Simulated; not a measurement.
# Ir2V2, PBE0: a self-consistent calculation at fixed positions

Program: an electronic-structure code (development build), plane waves with its own PAW datasets. The cell matches entry 2310908 of the Crystallography Open Database, at 1.000 times its volume per atom.

## Input

Lengths are in Å, energies in eV and positions fractional. Keys for the starting density, mixing and convergence are left out.

```yaml
crystal:
  lattice:
    - [3.88741147, 0.0, 0.0]
    - [0.0, 3.88741147, 0.0]
    - [0.0, 0.0, 3.65138649]
  atoms:
    - { symbol: Ir, position: [0.0, 0.0, 0.0], spin: 1.0 }
    - { symbol: V, position: [0.0, 0.5, 0.5], spin: -2.0 }
    - { symbol: V, position: [0.5, 0.0, 0.5], spin: 2.0 }
    - { symbol: Ir, position: [0.5, 0.5, 0.0], spin: -1.0 }
kpoints:
  mp_grid: { grid: [5, 5, 5], shift: [0, 0, 0] }
magnetization:
  spin_polarized: true
scf:
  occupations: { method: fermi_dirac }
hamiltonian:
  pseudopotentials: { kind: paw }
  xc: pbe0
basis:
  ecutwfc: 420
```

## Result

- Free energy: -29693.2089 eV per cell, -7423.3022 eV per atom (its zero depends on the PAW datasets)
- Energy extrapolated to zero smearing: -29693.1998 eV per cell
- Valence electrons: 60
- k-points at the start of the run: 27
- Spin: collinear
- Total spin moment of the cell: about -0.1 μB

Electrons near each atom are the smooth valence density's integral over a sphere (radii in Å: Ir 1.40, V 1.40). The spheres may overlap, only waves up to 11 Å⁻¹ are summed, and the values aren't ionic charges. The spin moments are the program's own, from other spheres that don't overlap.

| Atom | Electrons | Spin moment, μB |
|---|---|---|
| Ir 1 | 16.28 | -0.02 |
| V 2 | 12.45 | -1.17 |
| V 3 | 12.45 | 1.11 |
| Ir 4 | 16.28 | -0.02 |

Long-wave Fourier components of the smooth valence density, as its integral over the cell times exp(-iG·r), in electrons:

| h k l | d, Å | Re | Im |
|---|---|---|---|
| 0 0 1 | 3.651 | 4.62 | 0.00 |
| 1 1 0 | 2.749 | 2.72 | 0.00 |
| 1 -1 0 | 2.749 | 2.72 | 0.00 |
| 1 1 1 | 2.196 | 25.7 | 0.00 |
| 1 1 -1 | 2.196 | 25.7 | 0.00 |
| 1 -1 1 | 2.196 | 25.7 | 0.00 |
| 1 -1 -1 | 2.196 | 25.7 | 0.00 |
| 0 2 0 | 1.944 | 21.5 | 0.00 |
| 2 0 0 | 1.944 | 21.5 | 0.00 |
| 0 0 2 | 1.826 | 19.4 | 0.00 |
| 0 2 1 | 1.716 | -1.02 | 0.00 |
| 0 2 -1 | 1.716 | -1.02 | 0.00 |
| 2 0 1 | 1.716 | -1.02 | 0.00 |
| 2 0 -1 | 1.716 | -1.02 | 0.00 |

This state isn't known to be the ground state.
